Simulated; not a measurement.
# TmMn6Sn6, RPBE: a self-consistent calculation at fixed positions

Program: an electronic-structure code (development build), plane waves with its own PAW datasets. The cell is a known structure type with other elements put in, at an estimated volume. It was generated, and needn't be a real material.

## Input

Lengths are in Å, energies in eV and positions fractional. Keys for the starting density, mixing and convergence are left out.

```yaml
crystal:
  lattice:
    - [5.684217, 0.0, 0.0]
    - [-2.842108, 4.922678, 0.0]
    - [0.0, 0.0, 8.878875]
  atoms:
    - { symbol: Tm, position: [0.0, 0.0, 0.0] }
    - { symbol: Mn, position: [0.5, 0.0, 0.249] }
    - { symbol: Mn, position: [0.5, 0.5, 0.249] }
    - { symbol: Mn, position: [0.0, 0.5, 0.249] }
    - { symbol: Mn, position: [0.0, 0.5, 0.751] }
    - { symbol: Mn, position: [0.5, 0.5, 0.751] }
    - { symbol: Mn, position: [0.5, 0.0, 0.751] }
    - { symbol: Sn, position: [0.3333, 0.6667, 0.5] }
    - { symbol: Sn, position: [0.6666, 0.3333, 0.5] }
    - { symbol: Sn, position: [0.3333, 0.6667, 0.0] }
    - { symbol: Sn, position: [0.6666, 0.3333, 0.0] }
    - { symbol: Sn, position: [0.0, 0.0, 0.3487] }
    - { symbol: Sn, position: [0.0, 0.0, 0.6513] }
kpoints:
  mp_grid: { grid: [4, 4, 2], shift: [0.0, 0.0, 0.0] }
magnetization:
  spin_polarized: false
scf:
  occupations: { method: fermi_dirac }
  lower_state_search: "off"
hamiltonian:
  pseudopotentials: { kind: paw }
  xc: rpbe
basis:
  ecutwfc: 420
```

## Result

- Free energy: -72538.1588 eV per cell, -5579.8584 eV per atom (its zero depends on the PAW datasets)
- Energy extrapolated to zero smearing: -72537.5410 eV per cell
- Valence electrons: 197
- k-points at the start of the run: 14
- Spin: not polarised

Electrons near each atom are the smooth valence density's integral over a sphere (radii in Å: Tm 1.40, Mn 1.40, Sn 1.40). The spheres may overlap, only waves up to 11 Å⁻¹ are summed, and the values aren't ionic charges.

| Atom | Electrons |
|---|---|
| Tm 1 | 20.86 |
| Mn 2 | 14.38 |
| Mn 3 | 14.38 |
| Mn 4 | 14.38 |
| Mn 5 | 14.38 |
| Mn 6 | 14.38 |
| Mn 7 | 14.38 |
| Sn 8 | 12.32 |
| Sn 9 | 12.32 |
| Sn 10 | 12.41 |
| Sn 11 | 12.41 |
| Sn 12 | 12.30 |
| Sn 13 | 12.30 |

Long-wave Fourier components of the smooth valence density, as its integral over the cell times exp(-iG·r), in electrons:

| h k l | d, Å | Re | Im |
|---|---|---|---|
| 0 0 1 | 8.879 | 7.21 | 0.00 |
| 0 1 0 | 4.923 | -6.39 | 0.00 |
| 1 0 0 | 4.923 | -6.40 | -0.01 |
| 1 -1 0 | 4.923 | -6.40 | -0.01 |
| 0 0 2 | 4.439 | -20.9 | 0.00 |
| 0 1 1 | 4.305 | 6.31 | 0.00 |
| 0 1 -1 | 4.305 | 6.31 | 0.00 |
| 1 0 1 | 4.305 | 6.31 | 0.00 |
| 1 0 -1 | 4.305 | 6.31 | 0.00 |
| 1 -1 1 | 4.305 | 6.31 | 0.00 |
| 1 -1 -1 | 4.305 | 6.31 | 0.00 |
| 0 1 2 | 3.297 | 15.3 | 0.00 |
| 0 1 -2 | 3.297 | 15.3 | 0.00 |
| 1 0 2 | 3.297 | 15.3 | -0.01 |

This state isn't known to be the ground state.
